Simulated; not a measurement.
# Nb2H2Se2, PBE: a self-consistent calculation at fixed positions

Program: an electronic-structure code (development build), plane waves with its own PAW datasets. The cell is a known structure type with other elements put in, then strained and with its atoms displaced. It was generated, and needn't be a real material.

## Input

Lengths are in Å, energies in eV and positions fractional. Keys for the starting density, mixing and convergence are left out.

```yaml
crystal:
  lattice:
    - [0.0064, -0.011468, 4.474485]
    - [3.245764, -0.000168, 0.004657]
    - [1.619392, 5.635124, -2.249331]
  atoms:
    - { symbol: Nb, position: [0.635213, 0.875498, 0.249105] }
    - { symbol: Nb, position: [0.383247, 0.130667, 0.754453] }
    - { symbol: H, position: [0.246878, 0.493272, 0.999419] }
    - { symbol: H, position: [0.782209, 0.497991, 0.000895] }
    - { symbol: Se, position: [0.217968, 0.796734, 0.419288] }
    - { symbol: Se, position: [0.797983, 0.174444, 0.572617] }
kpoints:
  mp_grid: { grid: [4, 6, 3], shift: [0.5, 0.0, 0.0] }
magnetization:
  spin_polarized: false
scf:
  occupations: { method: gaussian, width: 0.0826 }
  lower_state_search: "off"
hamiltonian:
  pseudopotentials: { kind: paw }
  xc: pbe
basis:
  ecutwfc: 420
```

## Result

- Free energy: -20072.8544 eV per cell, -3345.4757 eV per atom (its zero depends on the PAW datasets)
- Energy extrapolated to zero smearing: -20072.8474 eV per cell
- Valence electrons: 60
- k-points at the start of the run: 36
- Spin: not polarised

Electrons near each atom are the smooth valence density's integral over a sphere (radii in Å: Nb 1.40, H 0.66, Se 1.40). The spheres may overlap, only waves up to 11 Å⁻¹ are summed, and the values aren't ionic charges.

| Atom | Electrons |
|---|---|
| Nb 1 | 11.71 |
| Nb 2 | 11.63 |
| H 3 | 0.56 |
| H 4 | 0.55 |
| Se 5 | 15.65 |
| Se 6 | 15.68 |

Long-wave Fourier components of the smooth valence density, as its integral over the cell times exp(-iG·r), in electrons:

| h k l | d, Å | Re | Im |
|---|---|---|---|
| 0 0 1 | 5.629 | -22.9 | -0.65 |
| 1 0 -1 | 4.165 | -7.04 | 0.15 |
| 1 0 0 | 4.151 | -6.09 | 0.40 |
| 0 1 0 | 3.119 | 16.8 | 0.54 |
| 0 1 1 | 3.119 | 11.1 | -0.11 |
| 1 0 -2 | 2.883 | -4.78 | 1.07 |
| 1 0 1 | 2.868 | -4.91 | -0.29 |
| 0 0 2 | 2.815 | 0.67 | 0.89 |
| 1 1 0 | 2.631 | 7.95 | 1.72 |
| 1 -1 -1 | 2.624 | 7.66 | -2.93 |
| 0 1 -1 | 2.455 | -22.8 | -0.89 |
| 0 1 2 | 2.455 | -18.4 | -1.20 |
| 1 1 -1 | 2.386 | -15.2 | -0.23 |
| 1 -1 -2 | 2.381 | -17.7 | 3.32 |

This state isn't known to be the ground state.
